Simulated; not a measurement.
# Er8Pt4, PBE: a self-consistent calculation at fixed positions

Program: an electronic-structure code (development build), plane waves with its own PAW datasets. The cell is strained, with displaced atoms. It was generated, and needn't be a real material.

## Input

Lengths are in Å, energies in eV and positions fractional. Keys for the starting density, mixing and convergence are left out.

```yaml
crystal:
  lattice:
    - [6.934497, -0.052886, -0.008129]
    - [-0.03536, 4.74802, -0.010465]
    - [-0.010013, -0.01928, 8.356056]
  atoms:
    - { symbol: Er, position: [0.992991, 0.257089, 0.675404] }
    - { symbol: Er, position: [0.512081, 0.757446, 0.172994] }
    - { symbol: Er, position: [0.48412, 0.251501, 0.824581] }
    - { symbol: Er, position: [0.007689, 0.751887, 0.330943] }
    - { symbol: Pt, position: [0.247092, 0.261657, 0.086659] }
    - { symbol: Pt, position: [0.250294, 0.737108, 0.589675] }
    - { symbol: Pt, position: [0.748456, 0.25027, 0.402538] }
    - { symbol: Pt, position: [0.752451, 0.735535, 0.911] }
    - { symbol: Er, position: [0.871615, 0.25435, 0.07664] }
    - { symbol: Er, position: [0.638484, 0.747104, 0.584717] }
    - { symbol: Er, position: [0.365737, 0.242385, 0.423126] }
    - { symbol: Er, position: [0.139792, 0.758249, 0.922404] }
kpoints:
  mp_grid: { grid: [3, 4, 2], shift: [0.0, 0.5, 0.0] }
magnetization:
  spin_polarized: false
scf:
  occupations: { method: fermi_dirac }
  lower_state_search: "off"
hamiltonian:
  pseudopotentials: { kind: paw }
  xc: pbe
basis:
  ecutwfc: 420
```

## Result

- Free energy: -146790.5654 eV per cell, -12232.5471 eV per atom (its zero depends on the PAW datasets)
- Energy extrapolated to zero smearing: -146788.4519 eV per cell
- Valence electrons: 248
- k-points at the start of the run: 12
- Spin: not polarised

Electrons near each atom are the smooth valence density's integral over a sphere (radii in Å: Er 1.40, Pt 1.40). The spheres may overlap, only waves up to 11 Å⁻¹ are summed, and the values aren't ionic charges.

| Atom | Electrons |
|---|---|
| Er 1 | 20.07 |
| Er 2 | 20.07 |
| Er 3 | 20.09 |
| Er 4 | 20.09 |
| Pt 5 | 17.15 |
| Pt 6 | 17.13 |
| Pt 7 | 17.10 |
| Pt 8 | 17.12 |
| Er 9 | 20.27 |
| Er 10 | 20.22 |
| Er 11 | 20.23 |
| Er 12 | 20.25 |

Long-wave Fourier components of the smooth valence density, as its integral over the cell times exp(-iG·r), in electrons:

| h k l | d, Å | Re | Im |
|---|---|---|---|
| 0 0 1 | 8.356 | 0.68 | 1.05 |
| 1 0 0 | 6.934 | 0.90 | -1.17 |
| 1 0 -1 | 5.342 | 7.93 | -0.07 |
| 1 0 1 | 5.330 | 11.1 | -0.96 |
| 0 1 0 | 4.748 | -2.57 | -0.07 |
| 0 0 2 | 4.178 | 21.6 | 0.40 |
| 0 1 -1 | 4.136 | 0.87 | 1.85 |
| 0 1 1 | 4.120 | -1.86 | -2.87 |
| 1 -1 0 | 3.945 | 0.37 | -0.47 |
| 1 1 0 | 3.890 | -2.99 | -1.51 |
| 1 0 -2 | 3.582 | 3.38 | -2.96 |
| 1 0 2 | 3.575 | 0.18 | -1.88 |
| 1 -1 1 | 3.571 | 2.66 | 3.17 |
| 1 -1 -1 | 3.564 | 1.51 | -0.94 |

This state isn't known to be the ground state.
